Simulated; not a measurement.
# CsTa3O10Ca2, BLYP: a self-consistent calculation at fixed positions

Program: an electronic-structure code (development build), plane waves with its own PAW datasets. The cell is strained, with displaced atoms. It was generated, and needn't be a real material.

## Input

Lengths are in Å, energies in eV and positions fractional. Keys for the starting density, mixing and convergence are left out.

```yaml
crystal:
  lattice:
    - [3.87593806, 0.0045485, -0.02463963]
    - [0.0045485, 3.91084639, 0.00676496]
    - [-0.09722134, 0.02669273, 15.32488639]
  atoms:
    - { symbol: Cs, position: [0.49843102, 0.50256542, 0.49336878] }
    - { symbol: Ta, position: [0.00237138, 0.00634283, 0.00440234] }
    - { symbol: Ta, position: [0.99793557, 0.9939167, 0.28140677] }
    - { symbol: Ta, position: [0.9923651, 0.00705488, 0.7206695] }
    - { symbol: O, position: [0.00695892, 0.49274678, 0.25024422] }
    - { symbol: O, position: [0.50361432, 0.99957746, 0.25572997] }
    - { symbol: O, position: [0.0010148, 0.48610024, 0.74849452] }
    - { symbol: O, position: [0.49312596, 0.99540897, 0.74685393] }
    - { symbol: O, position: [0.00921219, 0.01267325, 0.12120339] }
    - { symbol: O, position: [0.01321757, 0.99064365, 0.87367287] }
    - { symbol: O, position: [0.00173775, 0.99869111, 0.38958186] }
    - { symbol: O, position: [0.98229345, 0.01200511, 0.60795951] }
    - { symbol: Ca, position: [0.50791008, 0.50023466, 0.14346324] }
    - { symbol: Ca, position: [0.51422881, 0.49191512, 0.85226926] }
    - { symbol: O, position: [0.01789103, 0.48433552, 0.00399173] }
    - { symbol: O, position: [0.48601244, 0.9958075, 0.99813737] }
kpoints:
  mp_grid: { grid: [5, 5, 2], shift: [0.0, 0.0, 0.0] }
magnetization:
  spin_polarized: false
scf:
  occupations: { method: fermi_dirac }
  lower_state_search: "off"
hamiltonian:
  pseudopotentials: { kind: paw }
  xc: blyp
basis:
  ecutwfc: 420
```

## Result

- Free energy: -44918.7955 eV per cell, -2807.4247 eV per atom (its zero depends on the PAW datasets)
- Energy extrapolated to zero smearing: -44918.7955 eV per cell
- Valence electrons: 128
- k-points at the start of the run: 26
- Spin: not polarised

Electrons near each atom are the smooth valence density's integral over a sphere (radii in Å: Cs 1.40, Ta 1.40, O 0.95, Ca 1.40). The spheres may overlap, only waves up to 11 Å⁻¹ are summed, and the values aren't ionic charges.

| Atom | Electrons |
|---|---|
| Cs 1 | 6.69 |
| Ta 2 | 12.57 |
| Ta 3 | 12.50 |
| Ta 4 | 12.29 |
| O 5 | 5.81 |
| O 6 | 5.83 |
| O 7 | 5.83 |
| O 8 | 5.83 |
| O 9 | 5.86 |
| O 10 | 5.74 |
| O 11 | 5.91 |
| O 12 | 5.81 |
| Ca 13 | 8.36 |
| Ca 14 | 8.38 |
| O 15 | 5.86 |
| O 16 | 5.87 |

Long-wave Fourier components of the smooth valence density, as its integral over the cell times exp(-iG·r), in electrons:

| h k l | d, Å | Re | Im |
|---|---|---|---|
| 0 0 1 | 15.324 | 21.8 | -0.47 |
| 0 0 2 | 7.662 | -16.0 | 0.14 |
| 0 0 3 | 5.108 | 9.76 | -2.73 |
| 0 1 0 | 3.911 | 27.5 | -2.02 |
| 1 0 0 | 3.876 | 27.3 | -0.35 |
| 0 0 4 | 3.831 | 23.4 | -2.53 |
| 0 1 1 | 3.792 | 1.24 | -0.61 |
| 0 1 -1 | 3.786 | -0.30 | -0.93 |
| 1 0 -1 | 3.769 | 1.57 | -1.30 |
| 1 0 1 | 3.746 | 0.24 | -1.82 |
| 0 1 2 | 3.488 | -5.94 | 0.14 |
| 0 1 -2 | 3.478 | -3.79 | -0.24 |
| 1 0 -2 | 3.476 | -5.45 | -0.34 |
| 1 0 2 | 3.441 | -4.29 | -2.36 |

This state isn't known to be the ground state.
